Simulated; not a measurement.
# Ni2Pt9Mn, PBE: a self-consistent calculation at fixed positions

Program: an electronic-structure code (development build), plane waves with its own PAW datasets. The cell is a crystal's, with a point defect. It was generated, and needn't be a real material.

## Input

Lengths are in Å, energies in eV and positions fractional. Keys for the starting density, mixing and convergence are left out.

```yaml
crystal:
  lattice:
    - [2.526235, 4.372555, -0.000687]
    - [-2.527209, 4.372473, 4.104853]
    - [2.526927, -4.3736, 4.10588]
  atoms:
    - { symbol: Ni, position: [0.029267, 0.966971, 0.024931] }
    - { symbol: Ni, position: [0.001391, 0.435278, 0.514145] }
    - { symbol: Pt, position: [0.339711, 0.722113, 0.344923] }
    - { symbol: Pt, position: [0.345443, 0.147012, 0.820032] }
    - { symbol: Pt, position: [0.703588, 0.774056, 0.190905] }
    - { symbol: Pt, position: [0.622413, 0.371589, 0.725618] }
    - { symbol: Pt, position: [0.476112, 0.488853, 0.998811] }
    - { symbol: Pt, position: [0.515753, 0.988644, 0.498975] }
    - { symbol: Mn, position: [0.461997, 0.272175, 0.257105] }
    - { symbol: Pt, position: [0.473905, 0.741348, 0.752254] }
    - { symbol: Pt, position: [0.037623, 0.486129, 0.989983] }
    - { symbol: Pt, position: [0.055391, 0.002296, 0.50406] }
kpoints:
  mp_grid: { grid: [4, 3, 3], shift: [0.5, 0.5, 0.5] }
magnetization:
  spin_polarized: false
scf:
  occupations: { method: fermi_dirac }
  lower_state_search: "off"
hamiltonian:
  pseudopotentials: { kind: paw }
  xc: pbe
basis:
  ecutwfc: 420
```

## Result

- Free energy: -128266.0446 eV per cell, -10688.8370 eV per atom (its zero depends on the PAW datasets)
- Energy extrapolated to zero smearing: -128265.7420 eV per cell
- Valence electrons: 213
- k-points at the start of the run: 18
- Spin: not polarised

Electrons near each atom are the smooth valence density's integral over a sphere (radii in Å: Ni 1.38, Pt 1.40, Mn 1.40). The spheres may overlap, only waves up to 11 Å⁻¹ are summed, and the values aren't ionic charges.

| Atom | Electrons |
|---|---|
| Ni 1 | 17.18 |
| Ni 2 | 17.24 |
| Pt 3 | 18.12 |
| Pt 4 | 17.74 |
| Pt 5 | 17.39 |
| Pt 6 | 18.07 |
| Pt 7 | 18.42 |
| Pt 8 | 18.01 |
| Mn 9 | 14.73 |
| Pt 10 | 17.92 |
| Pt 11 | 17.83 |
| Pt 12 | 18.02 |

Long-wave Fourier components of the smooth valence density, as its integral over the cell times exp(-iG·r), in electrons:

| h k l | d, Å | Re | Im |
|---|---|---|---|
| 0 0 1 | 5.988 | 0.63 | 4.54 |
| 0 1 0 | 5.988 | -3.42 | 4.67 |
| 0 1 -1 | 4.376 | -38.2 | 6.42 |
| 1 0 0 | 4.375 | -25.3 | -17.2 |
| 1 1 -1 | 4.373 | -10.2 | 13.7 |
| 1 0 -1 | 4.302 | -1.45 | 9.16 |
| 1 1 0 | 4.301 | 0.94 | -13.7 |
| 0 1 1 | 4.105 | 0.39 | -3.91 |
| 1 -1 0 | 3.068 | 8.19 | -5.18 |
| 1 0 1 | 3.068 | 3.14 | -6.09 |
| 1 1 -2 | 3.067 | -2.21 | -2.64 |
| 1 2 -1 | 3.067 | 5.95 | 4.45 |
| 0 0 2 | 2.994 | 19.0 | 3.46 |
| 1 -1 -1 | 2.994 | 26.5 | -1.40 |

This state isn't known to be the ground state.
